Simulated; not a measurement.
# Cd16S15P, PBE: a self-consistent calculation at fixed positions

Program: an electronic-structure code (development build), plane waves with its own PAW datasets. The cell is a crystal's, with a point defect. It was generated, and needn't be a real material.

## Input

Lengths are in Å, energies in eV and positions fractional. Keys for the starting density, mixing and convergence are left out.

```yaml
crystal:
  lattice:
    - [-5.81894653, 5.81894653, 5.81894653]
    - [5.81894653, -5.81894653, 5.81894653]
    - [5.81894653, 5.81894653, -5.81894653]
  atoms:
    - { symbol: Cd, position: [0.0, 0.0, 0.00817487] }
    - { symbol: Cd, position: [0.0, 0.25817487, 0.75] }
    - { symbol: Cd, position: [0.0, 0.5, 0.5] }
    - { symbol: Cd, position: [0.0, 0.75, 0.25] }
    - { symbol: Cd, position: [0.25817487, 0.0, 0.75] }
    - { symbol: Cd, position: [0.25, 0.25, 0.5] }
    - { symbol: Cd, position: [0.25, 0.5, 0.25] }
    - { symbol: Cd, position: [0.25, 0.75, 0.0] }
    - { symbol: Cd, position: [0.5, 0.0, 0.5] }
    - { symbol: Cd, position: [0.5, 0.25, 0.25] }
    - { symbol: Cd, position: [0.5, 0.5, 0.0] }
    - { symbol: Cd, position: [0.5, 0.75, 0.75] }
    - { symbol: Cd, position: [0.75, 0.0, 0.25] }
    - { symbol: Cd, position: [0.75, 0.25, 0.0] }
    - { symbol: Cd, position: [0.75, 0.5, 0.75] }
    - { symbol: Cd, position: [0.74182513, 0.74182513, 0.49182513] }
    - { symbol: S, position: [0.25, 0.25, 0.25] }
    - { symbol: S, position: [0.25, 0.5, 0.0] }
    - { symbol: S, position: [0.25, 0.75, 0.75] }
    - { symbol: S, position: [0.25, 0.0, 0.5] }
    - { symbol: S, position: [0.5, 0.25, 0.0] }
    - { symbol: S, position: [0.5, 0.5, 0.75] }
    - { symbol: S, position: [0.5, 0.75, 0.5] }
    - { symbol: S, position: [0.5, 0.0, 0.25] }
    - { symbol: S, position: [0.75, 0.25, 0.75] }
    - { symbol: S, position: [0.75, 0.5, 0.5] }
    - { symbol: S, position: [0.75, 0.75, 0.25] }
    - { symbol: S, position: [0.75, 0.0, 0.0] }
    - { symbol: S, position: [0.0, 0.25, 0.5] }
    - { symbol: S, position: [0.0, 0.5, 0.25] }
    - { symbol: S, position: [0.0, 0.75, 0.0] }
    - { symbol: P, position: [0.0, 0.0, 0.75], spin: 1.0 }
kpoints:
  mp_grid: { grid: [3, 3, 3], shift: [0.5, 0.5, 0.5] }
magnetization:
  spin_polarized: true
scf:
  occupations: { method: fermi_dirac, width: 0.0463 }
hamiltonian:
  pseudopotentials: { kind: paw }
  xc: pbe
basis:
  ecutwfc: 420
```

## Result

- Free energy: -146375.8698 eV per cell, -4574.2459 eV per atom (its zero depends on the PAW datasets)
- Energy extrapolated to zero smearing: -146375.8391 eV per cell
- Valence electrons: 415
- k-points at the start of the run: 4
- Spin: collinear

Electrons near each atom are the smooth valence density's integral over a sphere (radii in Å: Cd 1.40, S 1.32, P 1.39). The spheres may overlap, only waves up to 11 Å⁻¹ are summed, and the values aren't ionic charges. The spin moments are the program's own, from other spheres that don't overlap.

| Atom | Electrons | Spin moment, μB |
|---|---|---|
| Cd 1 | 18.83 | 0.01 |
| Cd 2 | 18.83 | 0.01 |
| Cd 3 | 18.79 | 0.00 |
| Cd 4 | 18.79 | 0.00 |
| Cd 5 | 18.83 | 0.01 |
| Cd 6 | 18.79 | 0.00 |
| Cd 7 | 18.79 | 0.00 |
| Cd 8 | 18.79 | 0.00 |
| Cd 9 | 18.79 | 0.00 |
| Cd 10 | 18.79 | 0.00 |
| Cd 11 | 18.79 | 0.00 |
| Cd 12 | 18.79 | 0.00 |
| Cd 13 | 18.79 | 0.00 |
| Cd 14 | 18.79 | 0.00 |
| Cd 15 | 18.79 | 0.00 |
| Cd 16 | 18.83 | 0.01 |
| S 17 | 5.40 | 0.02 |
| S 18 | 5.40 | 0.02 |
| S 19 | 5.40 | 0.02 |
| S 20 | 5.40 | 0.02 |
| S 21 | 5.40 | 0.02 |
| S 22 | 5.39 | 0.01 |
| S 23 | 5.40 | 0.02 |
| S 24 | 5.39 | 0.01 |
| S 25 | 5.40 | 0.02 |
| S 26 | 5.40 | 0.02 |
| S 27 | 5.40 | 0.02 |
| S 28 | 5.40 | 0.02 |
| S 29 | 5.40 | 0.02 |
| S 30 | 5.39 | 0.01 |
| S 31 | 5.40 | 0.02 |
| P 32 | 4.37 | 0.25 |

Long-wave Fourier components of the smooth valence density, as its integral over the cell times exp(-iG·r), in electrons:

| h k l | d, Å | Re | Im |
|---|---|---|---|
| 0 0 1 | 8.229 | 0.00 | -2.86 |
| 0 1 0 | 8.229 | -2.86 | 0.00 |
| 0 1 -1 | 8.229 | 0.00 | 2.86 |
| 1 0 0 | 8.229 | -2.86 | 0.00 |
| 1 0 -1 | 8.229 | 0.00 | 2.86 |
| 1 -1 0 | 8.229 | -2.86 | 0.00 |
| 1 1 -1 | 5.819 | 0.00 | 4.53 |
| 1 -1 1 | 5.819 | 0.00 | -4.53 |
| 1 -1 -1 | 5.819 | 0.00 | 4.53 |
| 0 1 1 | 4.751 | 1.67 | -2.58 |
| 0 1 -2 | 4.751 | 2.58 | 1.67 |
| 1 0 1 | 4.751 | 1.67 | -2.58 |
| 1 0 -2 | 4.751 | 2.58 | 1.67 |
| 1 -2 0 | 4.751 | -2.58 | -1.67 |

This state isn't known to be the ground state.
